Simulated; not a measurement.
# O2Rb2Hg, a composed functional: a self-consistent calculation at fixed positions

Program: an electronic-structure code (development build), plane waves with its own PAW datasets. The cell is strained, with displaced atoms. It was generated, and needn't be a real material.

## Input

Lengths are in Å, energies in eV and positions fractional. Keys for the starting density, mixing and convergence are left out.

```yaml
crystal:
  lattice:
    - [0.02339, 4.116643, 0.013079]
    - [4.142478, 0.02339, 0.038986]
    - [2.01596, 2.047548, -7.03495]
  atoms:
    - { symbol: O, position: [0.148899, 0.154019, 0.729885] }
    - { symbol: O, position: [0.863093, 0.830664, 0.244866] }
    - { symbol: Rb, position: [0.306756, 0.263406, 0.334421] }
    - { symbol: Rb, position: [0.653861, 0.690977, 0.659084] }
    - { symbol: Hg, position: [0.058506, 0.034893, 0.991576] }
kpoints:
  mp_grid: { grid: [5, 5, 3], shift: [0.0, 0.5, 0.5] }
magnetization:
  spin_polarized: false
scf:
  occupations: { method: fermi_dirac }
  lower_state_search: "off"
hamiltonian:
  pseudopotentials: { kind: paw }
  xc: { exchange: rpbe, correlation: pbe }
basis:
  ecutwfc: 420
```

## Result

- Free energy: -21514.0293 eV per cell, -4302.8059 eV per atom (its zero depends on the PAW datasets)
- Energy extrapolated to zero smearing: -21514.0293 eV per cell
- Valence electrons: 50
- k-points at the start of the run: 38
- Spin: not polarised

Electrons near each atom are the smooth valence density's integral over a sphere (radii in Å: O 0.95, Rb 1.40, Hg 1.40). The spheres may overlap, only waves up to 11 Å⁻¹ are summed, and the values aren't ionic charges.

| Atom | Electrons |
|---|---|
| O 1 | 5.69 |
| O 2 | 5.69 |
| Rb 3 | 7.50 |
| Rb 4 | 7.50 |
| Hg 5 | 19.29 |

Long-wave Fourier components of the smooth valence density, as the integral over the cell of the density times exp(-iG·r), in electrons:

| h k l | d, Å | Re | Im |
|---|---|---|---|
| 0 0 1 | 7.060 | 9.60 | 0.74 |
| 0 1 0 | 3.995 | 17.7 | -3.39 |
| 1 0 0 | 3.958 | 15.4 | -6.29 |
| 0 1 1 | 3.954 | 15.6 | -2.68 |
| 1 0 1 | 3.945 | 16.5 | -5.14 |
| 0 0 2 | 3.530 | -0.68 | -0.33 |
| 0 1 -1 | 3.139 | 12.5 | -2.21 |
| 1 0 -1 | 3.108 | 12.8 | -3.47 |
| 1 0 2 | 3.089 | 14.4 | -2.69 |
| 0 1 2 | 3.081 | 15.4 | -1.07 |
| 1 1 1 | 2.936 | 26.4 | -3.29 |
| 1 -1 0 | 2.903 | 28.5 | -2.70 |
| 1 1 0 | 2.728 | 1.16 | -7.82 |
| 1 1 2 | 2.694 | 10.3 | -5.39 |

This state isn't known to be the ground state.
